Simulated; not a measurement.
# NC2H3, PBE: a self-consistent calculation at fixed positions

Program: an electronic-structure code (development build), plane waves with its own PAW datasets. The system is an isolated atom, molecule or cluster in a periodic box.

## Input

Lengths are in Å, energies in eV and positions fractional. Keys for the starting density, mixing and convergence are left out.

```yaml
crystal:
  lattice:
    - [9.184803, 0.0, 0.0]
    - [0.0, 10.274849, 0.0]
    - [0.0, 0.0, 10.152023]
  atoms:
    - { symbol: "N", position: [0.523538169, 0.630864293, 0.373601739] }
    - { symbol: C, position: [0.511038107, 0.558039635, 0.448827962] }
    - { symbol: C, position: [0.483846384, 0.45638021, 0.551340344] }
    - { symbol: H, position: [0.587055525, 0.428659398, 0.60274036] }
    - { symbol: H, position: [0.412944475, 0.483360703, 0.626398261] }
    - { symbol: H, position: [0.450630862, 0.369135707, 0.510114045] }
kpoints:
  mp_grid: { grid: [1, 1, 1], shift: [0.0, 0.0, 0.0] }
magnetization:
  spin_polarized: false
scf:
  occupations: { method: fixed }
  lower_state_search: "off"
hamiltonian:
  pseudopotentials: { kind: paw }
  xc: pbe
basis:
  ecutwfc: 420
```

## Result

- Free energy: -932.5781 eV per cell, -155.4297 eV per atom (its zero depends on the PAW datasets)
- Valence electrons: 16
- k-points at the start of the run: 1
- Spin: not polarised

Electrons near each atom are the smooth valence density's integral over a sphere (radii in Å: N 1.02, C 1.06, H 0.66). The spheres may overlap, only waves up to 11 Å⁻¹ are summed, and the values aren't ionic charges.

| Atom | Electrons |
|---|---|
| N 1 | 5.48 |
| C 2 | 5.19 |
| C 3 | 4.72 |
| H 4 | 0.83 |
| H 5 | 0.93 |
| H 6 | 0.94 |

Long-wave Fourier components of the smooth valence density, as its integral over the cell times exp(-iG·r), in electrons:

| h k l | d, Å | Re | Im |
|---|---|---|---|
| 0 1 0 | 10.275 | -12.9 | 2.90 |
| 0 0 1 | 10.152 | -12.9 | -2.37 |
| 1 0 0 | 9.185 | -14.8 | 0.35 |
| 0 1 1 | 7.222 | 14.2 | -0.59 |
| 0 1 -1 | 7.222 | 6.93 | -2.91 |
| 1 1 0 | 6.848 | 11.1 | -2.93 |
| 1 -1 0 | 6.848 | 12.7 | 2.65 |
| 1 0 1 | 6.811 | 12.7 | 2.20 |
| 1 0 -1 | 6.811 | 11.2 | -2.52 |
| 1 1 1 | 5.677 | -13.2 | 0.95 |
| 1 1 -1 | 5.677 | -5.21 | 2.53 |
| 1 -1 1 | 5.677 | -7.57 | -3.30 |
| 1 -1 -1 | 5.677 | -13.2 | -0.03 |
| 0 2 0 | 5.137 | 6.09 | -3.23 |

This state isn't known to be the ground state.
